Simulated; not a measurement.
# Pr2P2K2F5, r2SCAN: a self-consistent calculation at fixed positions

Program: an electronic-structure code (development build), plane waves with its own PAW datasets. The cell is a crystal's, with a point defect. It was generated, and needn't be a real material.

## Input

Lengths are in Å, energies in eV and positions fractional. Keys for the starting density, mixing and convergence are left out.

```yaml
crystal:
  lattice:
    - [0.03525, 4.1223, 0.082603]
    - [6.75112, -2.002088, 0.075891]
    - [1.845549, -0.131603, -7.555203]
  atoms:
    - { symbol: Pr, position: [0.654652, 0.322822, 0.92092] }
    - { symbol: Pr, position: [0.320252, 0.698635, 0.081607] }
    - { symbol: P, position: [0.964082, 0.985687, 0.22194] }
    - { symbol: P, position: [0.972206, 0.009429, 0.788138] }
    - { symbol: K, position: [0.349265, 0.718005, 0.591449] }
    - { symbol: K, position: [0.635956, 0.302439, 0.425997] }
    - { symbol: F, position: [0.875446, 0.646113, 0.851606] }
    - { symbol: F, position: [0.181599, 0.357818, 0.107788] }
    - { symbol: F, position: [0.519692, 0.03409, 0.188423] }
    - { symbol: F, position: [0.119358, 0.305005, 0.714648] }
    - { symbol: F, position: [0.865822, 0.701162, 0.269171] }
kpoints:
  mp_grid: { grid: [5, 3, 3], shift: [0.5, 0.5, 0.5] }
magnetization:
  spin_polarized: false
scf:
  occupations: { method: fermi_dirac }
  lower_state_search: standard
hamiltonian:
  pseudopotentials: { kind: paw }
  xc: r2scan
basis:
  ecutwfc: 500
```

## Result

- Free energy: -22551.1639 eV per cell, -2050.1058 eV per atom (its zero depends on the PAW datasets)
- Energy extrapolated to zero smearing: -22550.8029 eV per cell
- Valence electrons: 89
- k-points at the start of the run: 23
- Spin: not polarised

Electrons near each atom are the smooth valence density's integral over a sphere (radii in Å: Pr 1.40, P 1.39, K 1.40, F 0.96). The spheres may overlap, only waves up to 11 Å⁻¹ are summed, and the values aren't ionic charges.

| Atom | Electrons |
|---|---|
| Pr 1 | 10.49 |
| Pr 2 | 10.48 |
| P 3 | 4.64 |
| P 4 | 4.36 |
| K 5 | 7.85 |
| K 6 | 7.84 |
| F 7 | 6.76 |
| F 8 | 6.75 |
| F 9 | 6.75 |
| F 10 | 6.73 |
| F 11 | 6.76 |

Long-wave Fourier components of the smooth valence density, as its integral over the cell times exp(-iG·r), in electrons:

| h k l | d, Å | Re | Im |
|---|---|---|---|
| 0 0 1 | 7.582 | 16.9 | -4.49 |
| 0 1 0 | 6.602 | -9.52 | -0.31 |
| 0 1 1 | 5.633 | 1.65 | -7.06 |
| 0 1 -1 | 4.510 | -8.82 | 6.17 |
| 1 0 0 | 3.962 | -0.38 | 0.03 |
| 1 -1 0 | 3.904 | -7.98 | -1.91 |
| 0 0 2 | 3.791 | -6.51 | -5.87 |
| 0 1 2 | 3.655 | -1.81 | -7.10 |
| 1 -1 -1 | 3.625 | 1.05 | -3.75 |
| 1 0 1 | 3.553 | 2.82 | 5.65 |
| 1 0 -1 | 3.471 | 0.77 | -8.07 |
| 1 -1 1 | 3.334 | -3.39 | 3.07 |
| 0 2 1 | 3.306 | 0.57 | -5.15 |
| 0 2 0 | 3.301 | -20.0 | 0.62 |

This state isn't known to be the ground state.
